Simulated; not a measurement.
# Tb2Ge2S8Sc2, PBE: a self-consistent calculation at fixed positions

Program: an electronic-structure code (development build), plane waves with its own PAW datasets. The cell is a slab in vacuum. It was generated, and needn't be a real material.

## Input

Lengths are in Å, energies in eV and positions fractional. Keys for the starting density, mixing and convergence are left out.

```yaml
crystal:
  lattice:
    - [6.367624, 0.0, 0.0]
    - [-0.029633, -6.348447, 0.0]
    - [0.0, 0.0, 18.444672]
  atoms:
    - { symbol: Tb, position: [0.103529, 0.08855, 0.246878] }
    - { symbol: Tb, position: [0.599536, 0.612494, 0.200661] }
    - { symbol: Ge, position: [0.584552, 0.152659, 0.128633] }
    - { symbol: Ge, position: [0.072958, 0.520786, 0.269142] }
    - { symbol: S, position: [0.857078, 0.910322, 0.132474] }
    - { symbol: S, position: [0.372054, 0.755889, 0.30345] }
    - { symbol: S, position: [0.85339, 0.74993, 0.308755] }
    - { symbol: S, position: [0.381625, 0.855408, 0.126493] }
    - { symbol: S, position: [0.058464, 0.353561, 0.347357] }
    - { symbol: S, position: [0.571407, 0.369249, 0.061559] }
    - { symbol: S, position: [0.078284, 0.447914, 0.167666] }
    - { symbol: S, position: [0.547888, 0.200839, 0.233357] }
    - { symbol: Sc, position: [0.106838, 0.22118, 0.014361] }
    - { symbol: Sc, position: [0.575135, 0.398712, 0.408849] }
kpoints:
  mp_grid: { grid: [3, 3, 1], shift: [0.0, 0.5, 0.0] }
magnetization:
  spin_polarized: false
scf:
  occupations: { method: gaussian, width: 0.0192 }
  lower_state_search: "off"
hamiltonian:
  pseudopotentials: { kind: paw }
  xc: pbe
basis:
  ecutwfc: 420
```

## Result

- Free energy: -39954.3464 eV per cell, -2853.8819 eV per atom (its zero depends on the PAW datasets)
- Energy extrapolated to zero smearing: -39954.3399 eV per cell
- Valence electrons: 136
- k-points at the start of the run: 5
- Spin: not polarised

Electrons near each atom are the smooth valence density's integral over a sphere (radii in Å: Tb 1.40, Ge 1.40, S 1.32, Sc 1.40). The spheres may overlap, only waves up to 11 Å⁻¹ are summed, and the values aren't ionic charges.

| Atom | Electrons |
|---|---|
| Tb 1 | 16.95 |
| Tb 2 | 17.05 |
| Ge 3 | 14.24 |
| Ge 4 | 14.56 |
| S 5 | 5.32 |
| S 6 | 5.34 |
| S 7 | 5.45 |
| S 8 | 5.40 |
| S 9 | 6.00 |
| S 10 | 5.72 |
| S 11 | 5.68 |
| S 12 | 5.69 |
| Sc 13 | 9.15 |
| Sc 14 | 9.14 |

Long-wave Fourier components of the smooth valence density, as its integral over the cell times exp(-iG·r), in electrons:

| h k l | d, Å | Re | Im |
|---|---|---|---|
| 0 0 1 | 18.445 | 25.3 | -105 |
| 0 0 2 | 9.222 | -47.0 | -22.3 |
| 1 0 0 | 6.368 | -2.11 | -0.64 |
| 0 1 0 | 6.348 | -11.5 | -18.1 |
| 0 0 3 | 6.148 | -7.54 | 15.5 |
| 1 0 1 | 6.019 | -4.75 | 0.37 |
| 1 0 -1 | 6.019 | -3.89 | 1.09 |
| 0 1 1 | 6.003 | 7.59 | -0.10 |
| 0 1 -1 | 6.003 | 16.5 | -19.4 |
| 1 0 2 | 5.240 | -1.36 | 21.1 |
| 1 0 -2 | 5.240 | -19.8 | -11.8 |
| 0 1 2 | 5.229 | 2.85 | -28.4 |
| 0 1 -2 | 5.229 | 7.99 | -1.13 |
| 0 0 4 | 4.611 | 12.1 | 4.81 |

This state isn't known to be the ground state.
